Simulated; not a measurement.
# Ti4O6, PBE: a self-consistent calculation at fixed positions

Program: an electronic-structure code (development build), plane waves with its own PAW datasets. The cell is strained, with displaced atoms. It was generated, and needn't be a real material.

## Input

Lengths are in Å, energies in eV and positions fractional. Keys for the starting density, mixing and convergence are left out.

```yaml
crystal:
  lattice:
    - [5.36222138, -0.01521154, 0.01072685]
    - [2.921075, 4.48035241, -0.00251752]
    - [2.93770371, 1.57120689, 4.22084382]
  atoms:
    - { symbol: Ti, position: [0.09307052, 0.12339856, 0.06622763] }
    - { symbol: Ti, position: [0.4173696, 0.40038025, 0.40369259] }
    - { symbol: Ti, position: [0.90019839, 0.90688361, 0.90254078] }
    - { symbol: Ti, position: [0.62893736, 0.58905205, 0.59818949] }
    - { symbol: O, position: [0.68986386, 0.77171911, 0.25854784] }
    - { symbol: O, position: [0.22225888, 0.68899578, 0.80302029] }
    - { symbol: O, position: [0.81835153, 0.25457005, 0.68877848] }
    - { symbol: O, position: [0.34937336, 0.18060244, 0.70181616] }
    - { symbol: O, position: [0.74773972, 0.30317092, 0.21459574] }
    - { symbol: O, position: [0.19751582, 0.74767122, 0.27359824] }
kpoints:
  mp_grid: { grid: [4, 4, 4], shift: [0.5, 0.5, 0.0] }
magnetization:
  spin_polarized: false
scf:
  occupations: { method: fermi_dirac }
  lower_state_search: "off"
hamiltonian:
  pseudopotentials: { kind: paw }
  xc: pbe
basis:
  ecutwfc: 420
```

## Result

- Free energy: -13381.3544 eV per cell, -1338.1354 eV per atom (its zero depends on the PAW datasets)
- Energy extrapolated to zero smearing: -13381.3288 eV per cell
- Valence electrons: 84
- k-points at the start of the run: 32
- Spin: not polarised

Electrons near each atom are the smooth valence density's integral over a sphere (radii in Å: Ti 1.40, O 0.95). The spheres may overlap, only waves up to 11 Å⁻¹ are summed, and the values aren't ionic charges.

| Atom | Electrons |
|---|---|
| Ti 1 | 14.81 |
| Ti 2 | 17.08 |
| Ti 3 | 15.96 |
| Ti 4 | 15.61 |
| O 5 | 6.44 |
| O 6 | 6.31 |
| O 7 | 6.58 |
| O 8 | 6.66 |
| O 9 | 6.65 |
| O 10 | 6.20 |

Long-wave Fourier components of the smooth valence density, as its integral over the cell times exp(-iG·r), in electrons:

| h k l | d, Å | Re | Im |
|---|---|---|---|
| 1 1 1 | 4.475 | 0.55 | -0.82 |
| 0 0 1 | 4.218 | -0.88 | 0.88 |
| 0 1 0 | 4.206 | -1.98 | -1.39 |
| 1 0 0 | 4.203 | 0.51 | 2.85 |
| 1 0 1 | 3.714 | 21.7 | -0.09 |
| 0 1 1 | 3.692 | 20.7 | 4.04 |
| 1 1 0 | 3.691 | 18.5 | -0.58 |
| 1 1 2 | 2.683 | -28.0 | 1.00 |
| 2 1 1 | 2.675 | -26.9 | 3.45 |
| 1 2 1 | 2.668 | -27.5 | -0.93 |
| 0 1 -1 | 2.564 | 16.5 | -0.66 |
| 1 -1 0 | 2.558 | 15.9 | -2.60 |
| 1 0 -1 | 2.555 | 18.7 | -3.48 |
| 2 1 2 | 2.304 | -4.02 | -5.32 |

This state isn't known to be the ground state.
